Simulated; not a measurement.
# Cs2InAgCl6, PBE: a self-consistent calculation at fixed positions

Program: an electronic-structure code (development build), plane waves with its own PAW datasets. The cell is strained, with displaced atoms. It was generated, and needn't be a real material.

## Input

Lengths are in Å, energies in eV and positions fractional. Keys for the starting density, mixing and convergence are left out.

```yaml
crystal:
  lattice:
    - [0.104168, 5.328982, 5.422032]
    - [5.125973, 0.251764, 5.274436]
    - [5.34489, 5.400303, 0.032847]
  atoms:
    - { symbol: Cs, position: [0.233791, 0.278301, 0.224605] }
    - { symbol: Cs, position: [0.737685, 0.731872, 0.742541] }
    - { symbol: In, position: [0.980926, 0.010776, 0.020514] }
    - { symbol: Ag, position: [0.524582, 0.501837, 0.484948] }
    - { symbol: Cl, position: [0.738737, 0.279262, 0.242337] }
    - { symbol: Cl, position: [0.237437, 0.758118, 0.244619] }
    - { symbol: Cl, position: [0.225638, 0.755745, 0.785714] }
    - { symbol: Cl, position: [0.785362, 0.246569, 0.753335] }
    - { symbol: Cl, position: [0.212567, 0.235895, 0.806178] }
    - { symbol: Cl, position: [0.780168, 0.772941, 0.254502] }
kpoints:
  mp_grid: { grid: [3, 3, 3], shift: [0.0, 0.5, 0.5] }
magnetization:
  spin_polarized: false
scf:
  occupations: { method: cold, width: 0.0219 }
  lower_state_search: "off"
hamiltonian:
  pseudopotentials: { kind: paw }
  xc: pbe
basis:
  ecutwfc: 420
```

## Result

- Free energy: -31020.1386 eV per cell, -3102.0139 eV per atom (its zero depends on the PAW datasets)
- Energy extrapolated to zero smearing: -31020.1386 eV per cell
- Valence electrons: 92
- k-points at the start of the run: 14
- Spin: not polarised

Electrons near each atom are the smooth valence density's integral over a sphere (radii in Å: Cs 1.40, In 1.40, Ag 1.40, Cl 1.28). The spheres may overlap, only waves up to 11 Å⁻¹ are summed, and the values aren't ionic charges.

| Atom | Electrons |
|---|---|
| Cs 1 | 6.69 |
| Cs 2 | 6.69 |
| In 3 | 11.55 |
| Ag 4 | 17.87 |
| Cl 5 | 6.28 |
| Cl 6 | 6.24 |
| Cl 7 | 6.23 |
| Cl 8 | 6.25 |
| Cl 9 | 6.25 |
| Cl 10 | 6.29 |

Long-wave Fourier components of the smooth valence density, as its integral over the cell times exp(-iG·r), in electrons:

| h k l | d, Å | Re | Im |
|---|---|---|---|
| 1 1 1 | 6.211 | -1.05 | -0.05 |
| 0 0 1 | 6.162 | -1.39 | -3.39 |
| 1 0 0 | 6.043 | -0.89 | 3.80 |
| 0 1 0 | 5.823 | -6.96 | -0.40 |
| 1 1 0 | 5.328 | 26.4 | -3.77 |
| 1 0 1 | 5.229 | 26.1 | -4.26 |
| 0 1 1 | 5.175 | 25.7 | -1.81 |
| 2 1 1 | 3.799 | 23.4 | 2.34 |
| 1 1 2 | 3.799 | 22.0 | -0.36 |
| 1 0 -1 | 3.756 | 23.0 | -5.83 |
| 1 2 1 | 3.670 | 22.5 | 1.45 |
| 0 1 -1 | 3.668 | 22.2 | -3.48 |
| 1 -1 0 | 3.568 | 21.7 | -0.46 |
| 2 1 2 | 3.236 | -5.32 | 0.74 |

This state isn't known to be the ground state.
